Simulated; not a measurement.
# Lu3K3S6, a composed functional: a self-consistent calculation at fixed positions

Program: an electronic-structure code (development build), plane waves with its own PAW datasets. The cell is a slab in vacuum. It was generated, and needn't be a real material.

## Input

Lengths are in Å, energies in eV and positions fractional. Keys for the starting density, mixing and convergence are left out.

```yaml
crystal:
  lattice:
    - [7.498542, 0.0, 0.0]
    - [1.0214, -3.702655, 0.0]
    - [0.0, 0.0, 20.148832]
  atoms:
    - { symbol: Lu, position: [0.468751, 0.454568, 0.028328] }
    - { symbol: Lu, position: [0.453389, 0.004202, 0.201568] }
    - { symbol: Lu, position: [0.370518, 0.539996, 0.354241] }
    - { symbol: K, position: [0.90559, 0.696345, 0.097002] }
    - { symbol: K, position: [0.894646, 0.301482, 0.271354] }
    - { symbol: K, position: [0.856158, 0.749426, 0.432372] }
    - { symbol: S, position: [0.62754, 0.357997, 0.134014] }
    - { symbol: S, position: [0.570599, 0.868812, 0.307985] }
    - { symbol: S, position: [0.496785, 0.495404, 0.472432] }
    - { symbol: S, position: [0.283272, 0.074188, 0.054913] }
    - { symbol: S, position: [0.228701, 0.585445, 0.231981] }
    - { symbol: S, position: [0.151612, 0.112298, 0.392134] }
kpoints:
  mp_grid: { grid: [3, 5, 1], shift: [0.5, 0.0, 0.0] }
magnetization:
  spin_polarized: false
scf:
  occupations: { method: methfessel_paxton, width: 0.168 }
  lower_state_search: "off"
hamiltonian:
  pseudopotentials: { kind: paw }
  xc: { exchange: r2scan, correlation: pbesol }
basis:
  ecutwfc: 500
```

## Result

- Free energy: -54373.2771 eV per cell, -4531.1064 eV per atom (its zero depends on the PAW datasets)
- Energy extrapolated to zero smearing: -54373.2736 eV per cell
- Valence electrons: 138
- k-points at the start of the run: 8
- Spin: not polarised

Electrons near each atom are the smooth valence density's integral over a sphere (radii in Å: Lu 1.40, K 1.40, S 1.32). The spheres may overlap, only waves up to 11 Å⁻¹ are summed, and the values aren't ionic charges.

| Atom | Electrons |
|---|---|
| Lu 1 | 23.07 |
| Lu 2 | 23.12 |
| Lu 3 | 23.09 |
| K 4 | 7.88 |
| K 5 | 7.88 |
| K 6 | 7.86 |
| S 7 | 5.63 |
| S 8 | 5.71 |
| S 9 | 5.13 |
| S 10 | 5.57 |
| S 11 | 5.53 |
| S 12 | 5.45 |

Long-wave Fourier components of the smooth valence density, as its integral over the cell times exp(-iG·r), in electrons:

| h k l | d, Å | Re | Im |
|---|---|---|---|
| 0 0 1 | 20.149 | 12.1 | -87.5 |
| 0 0 2 | 10.074 | -2.50 | 2.54 |
| 1 0 0 | 7.229 | -53.9 | -21.4 |
| 1 0 1 | 6.804 | -32.9 | 32.2 |
| 1 0 -1 | 6.804 | -2.27 | -30.2 |
| 0 0 3 | 6.716 | 20.4 | -21.6 |
| 1 0 2 | 5.873 | 9.19 | 10.9 |
| 1 0 -2 | 5.873 | -11.8 | -2.10 |
| 0 0 4 | 5.037 | 5.08 | -6.92 |
| 1 0 3 | 4.920 | -13.5 | -16.7 |
| 1 0 -3 | 4.920 | -11.0 | -17.4 |
| 1 0 4 | 4.133 | -17.1 | 5.81 |
| 1 0 -4 | 4.133 | -7.56 | 1.28 |
| 0 0 5 | 4.030 | 25.1 | -12.4 |

This state isn't known to be the ground state.
